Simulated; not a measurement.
# W2Fe2O8, PBE +U: a self-consistent calculation at fixed positions

Program: an electronic-structure code (development build), plane waves with its own PAW datasets. The cell matches entry 1568792 of the Crystallography Open Database, at 1.007 times its volume per atom.

## Input

Lengths are in Å, energies in eV and positions fractional. Keys for the starting density, mixing and convergence are left out.

```yaml
crystal:
  lattice:
    - [4.94474232, 0.0, 0.0]
    - [0.0, 5.7379868, 0.0]
    - [-0.00742746, 0.0, 4.96534074]
  atoms:
    - { symbol: W, position: [0.0, 0.17719, 0.25], spin: 1.0 }
    - { symbol: W, position: [0.0, 0.82281, 0.75], spin: 1.0 }
    - { symbol: Fe, position: [0.5, 0.32171, 0.75], spin: 4.0 }
    - { symbol: Fe, position: [0.5, 0.67829, 0.25], spin: 4.0 }
    - { symbol: O, position: [0.1518, 0.1974, 0.8882] }
    - { symbol: O, position: [0.8482, 0.1974, 0.6118] }
    - { symbol: O, position: [0.8482, 0.8026, 0.1118] }
    - { symbol: O, position: [0.1518, 0.8026, 0.3882] }
    - { symbol: O, position: [0.22834, 0.28754, 0.29937] }
    - { symbol: O, position: [0.77166, 0.28754, 0.20063] }
    - { symbol: O, position: [0.77166, 0.71246, 0.70063] }
    - { symbol: O, position: [0.22834, 0.71246, 0.79937] }
kpoints:
  mp_grid: { grid: [4, 3, 4], shift: [0.5, 0.5, 0.5] }
magnetization:
  spin_polarized: true
scf:
  occupations: { method: cold, width: 0.0278 }
  lower_state_search: "off"
hamiltonian:
  pseudopotentials: { kind: paw }
  xc: pbe
  hubbard:
    projectors: all-electron-ortho-atomic
    sites: [{ species: W, l: d, u_eff: 3.32 }]
basis:
  ecutwfc: 420
```

## Result

- Free energy: -34213.0778 eV per cell, -2851.0898 eV per atom (its zero depends on the PAW datasets)
- Energy extrapolated to zero smearing: -34213.0778 eV per cell
- Valence electrons: 108
- k-points at the start of the run: 16
- Spin: collinear
- Total spin moment of the cell: about 8.0 μB

Electrons near each atom are the smooth valence density's integral over a sphere (radii in Å: W 1.40, Fe 1.40, O 0.95). The spheres may overlap, only waves up to 11 Å⁻¹ are summed, and the values aren't ionic charges. The spin moments are the program's own, from other spheres that don't overlap.

| Atom | Electrons | Spin moment, μB |
|---|---|---|
| W 1 | 18.21 | 0.01 |
| W 2 | 18.21 | 0.01 |
| Fe 3 | 15.20 | 3.08 |
| Fe 4 | 15.20 | 3.08 |
| O 5 | 5.76 | 0.18 |
| O 6 | 5.76 | 0.18 |
| O 7 | 5.76 | 0.18 |
| O 8 | 5.76 | 0.18 |
| O 9 | 6.92 | 0.03 |
| O 10 | 6.92 | 0.03 |
| O 11 | 6.92 | 0.03 |
| O 12 | 6.92 | 0.03 |

Long-wave Fourier components of the smooth valence density, as the integral over the cell of the density times exp(-iG·r), in electrons:

| h k l | d, Å | Re | Im |
|---|---|---|---|
| 0 1 0 | 5.738 | -0.32 | 0.00 |
| 1 0 0 | 4.945 | 9.14 | 0.00 |
| 0 1 1 | 3.755 | 0.50 | 0.00 |
| 0 1 -1 | 3.755 | -0.50 | 0.00 |
| 1 1 0 | 3.746 | 22.0 | 0.00 |
| 1 -1 0 | 3.746 | 22.0 | 0.00 |
| 1 1 -1 | 2.992 | 23.9 | 0.00 |
| 1 -1 -1 | 2.992 | -23.9 | 0.00 |
| 1 1 1 | 2.989 | -34.7 | 0.00 |
| 1 -1 1 | 2.989 | 34.7 | 0.00 |
| 0 2 0 | 2.869 | -51.6 | 0.00 |
| 0 2 1 | 2.484 | -12.2 | 0.00 |
| 0 2 -1 | 2.484 | 12.2 | 0.00 |
| 0 0 2 | 2.483 | -42.1 | 0.00 |

This state isn't known to be the ground state.
